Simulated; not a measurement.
# Na15Cl16, r2SCAN: a self-consistent calculation at fixed positions

Program: an electronic-structure code (development build), plane waves with its own PAW datasets. The cell is a crystal's, with a point defect. It was generated, and needn't be a real material.

## Input

Lengths are in Å, energies in eV and positions fractional. Keys for the starting density, mixing and convergence are left out.

```yaml
crystal:
  lattice:
    - [-5.62657986, 5.62657986, 5.62657986]
    - [5.62657986, -5.62657986, 5.62657986]
    - [5.62657986, 5.62657986, -5.62657986]
  atoms:
    - { symbol: Na, position: [0.0, 0.25, 0.75] }
    - { symbol: Na, position: [0.0, 0.5, 0.5] }
    - { symbol: Na, position: [0.0, 0.75, 0.25] }
    - { symbol: Na, position: [0.25, 0.0, 0.75] }
    - { symbol: Na, position: [0.25, 0.25, 0.5] }
    - { symbol: Na, position: [0.25, 0.5, 0.25] }
    - { symbol: Na, position: [0.25, 0.75, 0.0] }
    - { symbol: Na, position: [0.5, 0.0, 0.5] }
    - { symbol: Na, position: [0.5, 0.25, 0.25] }
    - { symbol: Na, position: [0.5, 0.5, 0.0] }
    - { symbol: Na, position: [0.5, 0.75, 0.75] }
    - { symbol: Na, position: [0.75, 0.0, 0.25] }
    - { symbol: Na, position: [0.75, 0.25, 0.0] }
    - { symbol: Na, position: [0.75, 0.5, 0.75] }
    - { symbol: Na, position: [0.75, 0.75, 0.5] }
    - { symbol: Cl, position: [0.5, 0.5, 0.5] }
    - { symbol: Cl, position: [0.5, 0.75, 0.25] }
    - { symbol: Cl, position: [0.5, 0.0, 0.0] }
    - { symbol: Cl, position: [0.5, 0.25, 0.75] }
    - { symbol: Cl, position: [0.75, 0.5, 0.25] }
    - { symbol: Cl, position: [0.75, 0.75, 0.0], spin: 0.1667 }
    - { symbol: Cl, position: [0.75, 0.0, 0.75], spin: 0.1667 }
    - { symbol: Cl, position: [0.75, 0.25, 0.5] }
    - { symbol: Cl, position: [0.0, 0.5, 0.0] }
    - { symbol: Cl, position: [0.0, 0.75, 0.75], spin: 0.1667 }
    - { symbol: Cl, position: [0.0, 0.0, 0.5] }
    - { symbol: Cl, position: [0.0, 0.25, 0.25], spin: 0.1667 }
    - { symbol: Cl, position: [0.25, 0.5, 0.75] }
    - { symbol: Cl, position: [0.25, 0.75, 0.5] }
    - { symbol: Cl, position: [0.25, 0.0, 0.25], spin: 0.1667 }
    - { symbol: Cl, position: [0.25, 0.25, 0.0], spin: 0.1667 }
kpoints:
  mp_grid: { grid: [3, 3, 3], shift: [0.0, 0.0, 0.0] }
magnetization:
  spin_polarized: true
scf:
  occupations: { method: fermi_dirac }
hamiltonian:
  pseudopotentials: { kind: paw }
  xc: r2scan
basis:
  ecutwfc: 500
```

## Result

- Free energy: -39727.2160 eV per cell, -1281.5231 eV per atom (its zero depends on the PAW datasets)
- Energy extrapolated to zero smearing: -39727.0291 eV per cell
- Valence electrons: 247
- k-points at the start of the run: 4
- Spin: collinear, with every site's spin moment under 0.01 μB

Electrons near each atom are the smooth valence density's integral over a sphere (radii in Å: Na 1.40, Cl 1.28). The spheres may overlap, only waves up to 11 Å⁻¹ are summed, and the values aren't ionic charges.

| Atom | Electrons |
|---|---|
| Na 1 | 8.25 |
| Na 2 | 8.25 |
| Na 3 | 8.25 |
| Na 4 | 8.25 |
| Na 5 | 8.25 |
| Na 6 | 8.25 |
| Na 7 | 8.25 |
| Na 8 | 8.25 |
| Na 9 | 8.25 |
| Na 10 | 8.25 |
| Na 11 | 8.25 |
| Na 12 | 8.25 |
| Na 13 | 8.25 |
| Na 14 | 8.25 |
| Na 15 | 8.25 |
| Cl 16 | 6.25 |
| Cl 17 | 6.25 |
| Cl 18 | 6.25 |
| Cl 19 | 6.25 |
| Cl 20 | 6.25 |
| Cl 21 | 6.20 |
| Cl 22 | 6.20 |
| Cl 23 | 6.25 |
| Cl 24 | 6.25 |
| Cl 25 | 6.20 |
| Cl 26 | 6.25 |
| Cl 27 | 6.20 |
| Cl 28 | 6.25 |
| Cl 29 | 6.25 |
| Cl 30 | 6.20 |
| Cl 31 | 6.20 |

Long-wave Fourier components of the smooth valence density, as its integral over the cell times exp(-iG·r), in electrons:

| h k l | d, Å | Re | Im |
|---|---|---|---|
| 0 0 1 | 7.957 | -8.31 | 0.00 |
| 0 1 0 | 7.957 | -8.31 | 0.00 |
| 0 1 -1 | 7.957 | -8.31 | 0.00 |
| 1 0 0 | 7.957 | -8.31 | 0.00 |
| 1 0 -1 | 7.957 | -8.31 | 0.00 |
| 1 -1 0 | 7.957 | -8.31 | 0.00 |
| 1 1 -1 | 5.627 | -7.88 | 0.00 |
| 1 -1 1 | 5.627 | -7.88 | 0.00 |
| 1 -1 -1 | 5.627 | -7.88 | 0.00 |
| 0 1 1 | 4.594 | -7.57 | 0.00 |
| 0 1 -2 | 4.594 | -7.57 | 0.00 |
| 0 2 -1 | 4.594 | -7.57 | 0.00 |
| 1 0 1 | 4.594 | -7.57 | 0.00 |
| 1 0 -2 | 4.594 | -7.57 | 0.00 |

This state isn't known to be the ground state.
